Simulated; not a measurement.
# VF3K, HSE06: a self-consistent calculation at fixed positions

Program: an electronic-structure code (development build), plane waves with its own PAW datasets. The cell is strained, with displaced atoms. It was generated, and needn't be a real material.

## Input

Lengths are in Å, energies in eV and positions fractional. Keys for the starting density, mixing and convergence are left out.

```yaml
crystal:
  lattice:
    - [4.09668, 0.049762, 0.013949]
    - [0.049762, 4.168536, -0.011608]
    - [0.013949, -0.011608, 4.262592]
  atoms:
    - { symbol: V, position: [0.507632, 0.524809, 0.512229], spin: 2.0 }
    - { symbol: F, position: [0.5093, 0.473148, 0.998902], spin: 0.0 }
    - { symbol: F, position: [0.966211, 0.532079, 0.542846], spin: 0.0 }
    - { symbol: F, position: [0.483223, 0.975266, 0.515776], spin: 0.0 }
    - { symbol: K, position: [0.022915, 0.020519, 0.003163], spin: 0.0 }
kpoints:
  mp_grid: { grid: [2, 2, 2], shift: [0, 0, 0] }
magnetization:
  spin_polarized: true
scf:
  occupations: { method: fermi_dirac, width: 0.0134 }
hamiltonian:
  pseudopotentials: { kind: paw }
  xc: hse06
basis:
  ecutwfc: 420
```

## Result

The hybrid ran on the mesh above. Its free energy and density were then corrected to a 5×4×4 mesh, by adding the change that a PBE run showed between the two meshes.

- Free energy: -6880.5047 eV per cell, -1376.1009 eV per atom (its zero depends on the PAW datasets)
- Valence electrons: 43
- k-points at the start of the run: 8
- Spin: collinear
- Total spin moment of the cell: about 3.0 μB

Electrons near each atom are the smooth valence density's integral over a sphere (radii in Å: V 1.40, F 0.96, K 1.40). The spheres may overlap, only waves up to 11 Å⁻¹ are summed, and the values aren't ionic charges. The spin moments are the program's own, from other spheres that don't overlap.

| Atom | Electrons | Spin moment, μB |
|---|---|---|
| V 1 | 12.53 | 2.09 |
| F 2 | 6.76 | 0.02 |
| F 3 | 6.80 | 0.04 |
| F 4 | 6.80 | 0.04 |
| K 5 | 7.82 | 0.00 |

Long-wave Fourier components of the smooth valence density, as its integral over the cell times exp(-iG·r), in electrons:

| h k l | d, Å | Re | Im |
|---|---|---|---|
| 0 0 1 | 4.263 | -9.65 | 3.01 |
| 0 1 0 | 4.168 | -9.69 | 1.91 |
| 1 0 0 | 4.096 | -10.0 | 0.59 |
| 0 1 -1 | 2.988 | 8.05 | -3.15 |
| 0 1 1 | 2.972 | 7.03 | -6.48 |
| 1 0 1 | 2.963 | 7.69 | -1.22 |
| 1 1 0 | 2.957 | 7.58 | -3.92 |
| 1 0 -1 | 2.943 | 8.23 | -1.46 |
| 1 -1 0 | 2.887 | 7.90 | -2.34 |
| 1 1 1 | 2.431 | 11.2 | 0.97 |
| 1 1 -1 | 2.429 | 10.7 | 3.47 |
| 1 -1 1 | 2.400 | 11.0 | -1.43 |
| 1 -1 -1 | 2.381 | 10.0 | 0.85 |
| 0 0 2 | 2.131 | 21.7 | -4.07 |

This state isn't known to be the ground state. A hybrid can settle in a wrong state on a partly filled d or f shell, so these values are doubtful.
